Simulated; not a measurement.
# Te4K4, r2SCAN: a self-consistent calculation at fixed positions

Program: an electronic-structure code (development build), plane waves with its own PAW datasets. The cell is strained, with displaced atoms. It was generated, and needn't be a real material.

## Input

Lengths are in Å, energies in eV and positions fractional. Keys for the starting density, mixing and convergence are left out.

```yaml
crystal:
  lattice:
    - [5.615389, 0.005535, 0.034986]
    - [-2.802902, 4.752085, 0.030369]
    - [0.076346, 0.120601, 11.923801]
  atoms:
    - { symbol: Te, position: [0.323542, 0.626354, 0.638371] }
    - { symbol: Te, position: [0.656862, 0.29916, 0.144928] }
    - { symbol: Te, position: [0.288932, 0.705531, 0.831159] }
    - { symbol: Te, position: [0.697428, 0.352322, 0.397919] }
    - { symbol: K, position: [0.333325, 0.617102, 0.228441] }
    - { symbol: K, position: [0.715208, 0.379615, 0.765756] }
    - { symbol: K, position: [0.037142, 0.027535, 0.003945] }
    - { symbol: K, position: [0.957798, 0.980507, 0.496367] }
kpoints:
  mp_grid: { grid: [4, 4, 2], shift: [0.5, 0.0, 0.5] }
magnetization:
  spin_polarized: false
scf:
  occupations: { method: fermi_dirac }
  lower_state_search: "off"
hamiltonian:
  pseudopotentials: { kind: paw }
  xc: r2scan
basis:
  ecutwfc: 500
```

## Result

- Free energy: -34155.0740 eV per cell, -4269.3842 eV per atom (its zero depends on the PAW datasets)
- Energy extrapolated to zero smearing: -34155.0673 eV per cell
- Valence electrons: 100
- k-points at the start of the run: 16
- Spin: not polarised

Electrons near each atom are the smooth valence density's integral over a sphere (radii in Å: Te 1.40, K 1.40). The spheres may overlap, only waves up to 11 Å⁻¹ are summed, and the values aren't ionic charges.

| Atom | Electrons |
|---|---|
| Te 1 | 14.37 |
| Te 2 | 14.11 |
| Te 3 | 14.42 |
| Te 4 | 14.06 |
| K 5 | 7.84 |
| K 6 | 7.90 |
| K 7 | 7.82 |
| K 8 | 7.85 |

Long-wave Fourier components of the smooth valence density, as its integral over the cell times exp(-iG·r), in electrons:

| h k l | d, Å | Re | Im |
|---|---|---|---|
| 0 0 1 | 11.921 | -3.38 | 3.43 |
| 0 0 2 | 5.961 | -8.54 | -2.51 |
| 1 0 0 | 4.839 | -11.7 | -0.16 |
| 1 -1 0 | 4.831 | -21.9 | -0.70 |
| 0 1 0 | 4.754 | -20.4 | -1.43 |
| 1 0 1 | 4.517 | 22.6 | -2.63 |
| 1 -1 1 | 4.478 | -18.3 | -7.68 |
| 1 -1 -1 | 4.476 | 13.7 | 1.18 |
| 1 0 -1 | 4.451 | -21.4 | -7.62 |
| 0 1 1 | 4.447 | -17.0 | -3.39 |
| 0 1 -1 | 4.386 | 29.3 | 1.44 |
| 0 0 3 | 3.974 | -12.7 | -11.2 |
| 1 0 2 | 3.796 | 14.2 | 13.3 |
| 1 -1 2 | 3.754 | 30.3 | -9.44 |

This state isn't known to be the ground state.
